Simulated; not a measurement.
# Gd4Pd4, PBE +U: a self-consistent calculation at fixed positions

Program: an electronic-structure code (development build), plane waves with its own PAW datasets. The cell matches entry 1522695 of the Crystallography Open Database, at 1.038 times its volume per atom.

## Input

Lengths are in Å, energies in eV and positions fractional. Keys for the starting density, mixing and convergence are left out.

```yaml
crystal:
  lattice:
    - [1.89133882, 5.34090592, 0.0]
    - [3.78267763, -10.68181184, 0.0]
    - [0.0, 0.0, -4.60482277]
  atoms:
    - { symbol: Gd, position: [0.14, 0.43, 0.75], spin: 7.0 }
    - { symbol: Gd, position: [0.14, 0.93, 0.75], spin: -7.0 }
    - { symbol: Gd, position: [0.86, 0.07, 0.25], spin: 7.0 }
    - { symbol: Gd, position: [0.86, 0.57, 0.25], spin: -7.0 }
    - { symbol: Pd, position: [0.415, 0.2925, 0.75], spin: 1.0 }
    - { symbol: Pd, position: [0.415, 0.7925, 0.75], spin: -1.0 }
    - { symbol: Pd, position: [0.585, 0.2075, 0.25], spin: 1.0 }
    - { symbol: Pd, position: [0.585, 0.7075, 0.25], spin: -1.0 }
kpoints:
  mp_grid: { grid: [5, 3, 4], shift: [0.5, 0.0, 0.5] }
magnetization:
  spin_polarized: true
scf:
  occupations: { method: fermi_dirac, width: 0.0231 }
hamiltonian:
  pseudopotentials: { kind: paw }
  xc: pbe
  hubbard: { projectors: atomic, sites: [{ species: Pd, l: d, u_eff: 3.31 }] }
basis:
  ecutwfc: 420
```

## Result

- Free energy: -65225.4265 eV per cell, -8153.1783 eV per atom (its zero depends on the PAW datasets)
- Energy extrapolated to zero smearing: -65225.4198 eV per cell
- Valence electrons: 144
- k-points at the start of the run: 16
- Spin: collinear
- Total spin moment of the cell: about 0.0 μB

Electrons near each atom are the smooth valence density's integral over a sphere (radii in Å: Gd 1.40, Pd 1.40). The spheres may overlap, only waves up to 11 Å⁻¹ are summed, and the values aren't ionic charges. The spin moments are the program's own, from other spheres that don't overlap.

| Atom | Electrons | Spin moment, μB |
|---|---|---|
| Gd 1 | 15.68 | 6.98 |
| Gd 2 | 15.68 | -6.98 |
| Gd 3 | 15.68 | 6.98 |
| Gd 4 | 15.68 | -6.98 |
| Pd 5 | 17.38 | 0.00 |
| Pd 6 | 17.38 | 0.00 |
| Pd 7 | 17.38 | 0.00 |
| Pd 8 | 17.38 | 0.00 |

Long-wave Fourier components of the smooth valence density, as its integral over the cell times exp(-iG·r), in electrons:

| h k l | d, Å | Re | Im |
|---|---|---|---|
| 1 -2 0 | 5.341 | 19.1 | 0.00 |
| 1 0 0 | 3.566 | -15.2 | 0.00 |
| 0 2 0 | 3.566 | -15.2 | 0.00 |
| 1 -2 1 | 3.487 | 0.12 | 0.00 |
| 1 -2 -1 | 3.487 | -0.12 | 0.00 |
| 1 0 1 | 2.819 | 52.9 | 0.00 |
| 1 0 -1 | 2.819 | -52.9 | 0.00 |
| 0 2 1 | 2.819 | -52.9 | 0.00 |
| 0 2 -1 | 2.819 | 52.9 | 0.00 |
| 2 -4 0 | 2.671 | -57.6 | 0.00 |
| 2 -2 0 | 2.593 | -30.4 | 0.00 |
| 1 -4 0 | 2.593 | -30.4 | 0.00 |
| 2 -4 1 | 2.310 | -41.9 | 0.00 |
| 2 -4 -1 | 2.310 | 41.9 | 0.00 |

This state isn't known to be the ground state.
